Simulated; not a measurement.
# Zn12Si12Eu12, PBE: a self-consistent calculation at fixed positions

Program: an electronic-structure code (development build), plane waves with its own PAW datasets. The cell is a slab in vacuum. It was generated, and needn't be a real material.

## Input

Lengths are in Å, energies in eV and positions fractional. Keys for the starting density, mixing and convergence are left out.

```yaml
crystal:
  lattice:
    - [4.346803, 0.0, 0.0]
    - [-0.112353, -8.74187, 0.0]
    - [0.0, 0.0, 38.00711066]
  atoms:
    - { symbol: Zn, position: [0.737804, 0.243309, 0.29244028] }
    - { symbol: Zn, position: [0.272114, 0.231062, 0.38869104] }
    - { symbol: Zn, position: [0.762644, 0.23505, 0.48676168] }
    - { symbol: Zn, position: [0.238461, 0.218824, 0.58346035] }
    - { symbol: Zn, position: [0.811713, 0.213487, 0.68265334] }
    - { symbol: Zn, position: [0.330524, 0.179293, 0.77587468] }
    - { symbol: Zn, position: [0.741691, 0.723319, 0.23082954] }
    - { symbol: Zn, position: [0.253056, 0.763879, 0.32354569] }
    - { symbol: Zn, position: [0.726916, 0.728074, 0.4157464] }
    - { symbol: Zn, position: [0.320936, 0.730552, 0.52516368] }
    - { symbol: Zn, position: [0.752803, 0.704936, 0.62164267] }
    - { symbol: Zn, position: [0.274127, 0.723679, 0.71191579] }
    - { symbol: Si, position: [0.783794, 0.768698, 0.2933951] }
    - { symbol: Si, position: [0.242455, 0.73647, 0.38860898] }
    - { symbol: Si, position: [0.752522, 0.745796, 0.48489479] }
    - { symbol: Si, position: [0.290105, 0.713629, 0.58192171] }
    - { symbol: Si, position: [0.777804, 0.693736, 0.68337394] }
    - { symbol: Si, position: [0.281631, 0.703225, 0.77635764] }
    - { symbol: Si, position: [0.783787, 0.230744, 0.22364236] }
    - { symbol: Si, position: [0.295039, 0.235732, 0.32233016] }
    - { symbol: Si, position: [0.734684, 0.237188, 0.4227592] }
    - { symbol: Si, position: [0.234854, 0.215889, 0.51449745] }
    - { symbol: Si, position: [0.805324, 0.221829, 0.6196467] }
    - { symbol: Si, position: [0.32164, 0.220728, 0.71781222] }
    - { symbol: Eu, position: [0.252132, 0.990922, 0.25423318] }
    - { symbol: Eu, position: [0.739037, 0.986894, 0.3532629] }
    - { symbol: Eu, position: [0.257065, 0.986867, 0.45503739] }
    - { symbol: Eu, position: [0.74792, 0.954821, 0.55017263] }
    - { symbol: Eu, position: [0.267699, 0.972875, 0.65076835] }
    - { symbol: Eu, position: [0.783517, 0.95132, 0.74774484] }
    - { symbol: Eu, position: [0.214076, 0.476478, 0.26072882] }
    - { symbol: Eu, position: [0.796031, 0.478507, 0.35230638] }
    - { symbol: Eu, position: [0.245821, 0.465376, 0.45580244] }
    - { symbol: Eu, position: [0.755163, 0.47298, 0.5542526] }
    - { symbol: Eu, position: [0.319322, 0.432987, 0.6488553] }
    - { symbol: Eu, position: [0.804237, 0.450313, 0.74169796] }
kpoints:
  mp_grid: { grid: [4, 2, 1], shift: [0.0, 0.5, 0.0] }
magnetization:
  spin_polarized: false
scf:
  occupations: { method: fermi_dirac }
  lower_state_search: "off"
hamiltonian:
  pseudopotentials: { kind: paw }
  xc: pbe
efield:
  axis: 3
  dipole_correction: true
  amplitude: -0.053
basis:
  ecutwfc: 420
```

## Result

- Free energy: -152585.0588 eV per cell, -4238.4739 eV per atom (its zero depends on the PAW datasets)
- Energy extrapolated to zero smearing: -152579.6259 eV per cell
- Valence electrons: 396
- k-points at the start of the run: 4
- Spin: not polarised

Electrons near each atom are the smooth valence density's integral over a sphere (radii in Å: Zn 1.40, Si 1.40, Eu 1.40). The spheres may overlap, only waves up to 11 Å⁻¹ are summed, and the values aren't ionic charges.

| Atom | Electrons |
|---|---|
| Zn 1 | 11.46 |
| Zn 2 | 11.34 |
| Zn 3 | 11.49 |
| Zn 4 | 11.32 |
| Zn 5 | 11.43 |
| Zn 6 | 11.19 |
| Zn 7 | 11.08 |
| Zn 8 | 11.43 |
| Zn 9 | 11.35 |
| Zn 10 | 11.54 |
| Zn 11 | 11.32 |
| Zn 12 | 11.44 |
| Si 13 | 3.32 |
| Si 14 | 3.28 |
| Si 15 | 3.15 |
| Si 16 | 3.38 |
| Si 17 | 3.32 |
| Si 18 | 2.93 |
| Si 19 | 2.90 |
| Si 20 | 3.35 |
| Si 21 | 3.26 |
| Si 22 | 3.30 |
| Si 23 | 3.31 |
| Si 24 | 3.39 |
| Eu 25 | 14.64 |
| Eu 26 | 14.71 |
| Eu 27 | 14.66 |
| Eu 28 | 14.67 |
| Eu 29 | 14.66 |
| Eu 30 | 14.66 |
| Eu 31 | 14.66 |
| Eu 32 | 14.66 |
| Eu 33 | 14.65 |
| Eu 34 | 14.67 |
| Eu 35 | 14.71 |
| Eu 36 | 14.67 |

Long-wave Fourier components of the smooth valence density, as the integral over the cell of the density times exp(-iG·r), in electrons:

| h k l | d, Å | Re | Im |
|---|---|---|---|
| 0 0 1 | 38.007 | -207 | 3.91 |
| 0 0 2 | 19.004 | -58.9 | -0.56 |
| 0 0 3 | 12.669 | 55.7 | -0.35 |
| 0 0 4 | 9.502 | 49.7 | -3.83 |
| 0 1 0 | 8.742 | 5.01 | -5.90 |
| 0 1 1 | 8.519 | 9.50 | 5.78 |
| 0 1 -1 | 8.519 | -8.58 | 1.29 |
| 0 1 2 | 7.942 | 0.44 | 4.65 |
| 0 1 -2 | 7.942 | -7.58 | -4.39 |
| 0 0 5 | 7.601 | -17.9 | 3.23 |
| 0 1 3 | 7.195 | -12.7 | -7.24 |
| 0 1 -3 | 7.195 | 5.53 | 4.33 |
| 0 1 4 | 6.433 | 1.55 | -2.04 |
| 0 1 -4 | 6.433 | 6.94 | 3.36 |

This state isn't known to be the ground state. Spin polarisation was switched off, and a magnetic state may lie much lower.
